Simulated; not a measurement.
# O5Cd2Sn2, HSE06: a self-consistent calculation at fixed positions

Program: an electronic-structure code (development build), plane waves with its own PAW datasets. The cell is a crystal's, with a point defect. It was generated, and needn't be a real material.

## Input

Lengths are in Å, energies in eV and positions fractional. Keys for the starting density, mixing and convergence are left out.

```yaml
crystal:
  lattice:
    - [2.582294, 4.631835, 0.055596]
    - [-2.452588, 4.556949, 0.001572]
    - [0.009502, -3.030705, 5.108477]
  atoms:
    - { symbol: O, position: [0.196322, 0.557435, 0.705009] }
    - { symbol: O, position: [0.97444, 0.175801, 0.720603] }
    - { symbol: O, position: [0.428653, 0.051277, 0.279763] }
    - { symbol: O, position: [0.819115, 0.440096, 0.293813] }
    - { symbol: O, position: [0.040245, 0.811771, 0.280247] }
    - { symbol: Cd, position: [0.356725, 0.367287, 0.088093] }
    - { symbol: Cd, position: [0.612068, 0.656018, 0.885478] }
    - { symbol: Sn, position: [0.163992, 0.15959, 0.471656] }
    - { symbol: Sn, position: [0.842924, 0.839246, 0.523549] }
kpoints:
  mp_grid: { grid: [3, 3, 2], shift: [0, 0, 0] }
magnetization:
  spin_polarized: false
scf:
  occupations: { method: fermi_dirac }
hamiltonian:
  pseudopotentials: { kind: paw }
  xc: hse06
basis:
  ecutwfc: 420
```

## Result

The hybrid ran on the mesh above. Its free energy and density were then corrected to a 4×4×4 mesh, by adding the change that a PBE run showed between the two meshes.

- Free energy: -31404.5007 eV per cell, -3489.3890 eV per atom (its zero depends on the PAW datasets)
- Valence electrons: 98
- k-points at the start of the run: 10
- Spin: not polarised

Electrons near each atom are the smooth valence density's integral over a sphere (radii in Å: O 0.95, Cd 1.40, Sn 1.40). The spheres may overlap, only waves up to 11 Å⁻¹ are summed, and the values aren't ionic charges.

| Atom | Electrons |
|---|---|
| O 1 | 5.91 |
| O 2 | 5.82 |
| O 3 | 5.85 |
| O 4 | 5.92 |
| O 5 | 5.85 |
| Cd 6 | 18.71 |
| Cd 7 | 18.62 |
| Sn 8 | 13.52 |
| Sn 9 | 13.32 |

Long-wave Fourier components of the smooth valence density, as its integral over the cell times exp(-iG·r), in electrons:

| h k l | d, Å | Re | Im |
|---|---|---|---|
| 0 0 1 | 5.126 | -0.67 | -3.39 |
| 1 1 -1 | 4.386 | -8.55 | -4.41 |
| 1 0 0 | 4.319 | -1.87 | -5.35 |
| 0 1 0 | 4.182 | -9.10 | -0.04 |
| 1 1 0 | 3.964 | -12.0 | -0.67 |
| 1 0 -1 | 3.823 | -18.3 | -3.27 |
| 0 1 -1 | 3.813 | -11.3 | 4.74 |
| 1 0 1 | 2.950 | -33.8 | -0.59 |
| 1 1 -2 | 2.931 | -39.9 | 6.60 |
| 0 1 1 | 2.867 | -31.2 | -3.93 |
| 2 1 -1 | 2.650 | 30.6 | 3.37 |
| 1 2 -1 | 2.583 | 25.0 | -7.53 |
| 1 1 1 | 2.570 | 13.4 | 5.41 |
| 0 0 2 | 2.563 | 2.09 | 3.02 |

This state isn't known to be the ground state.
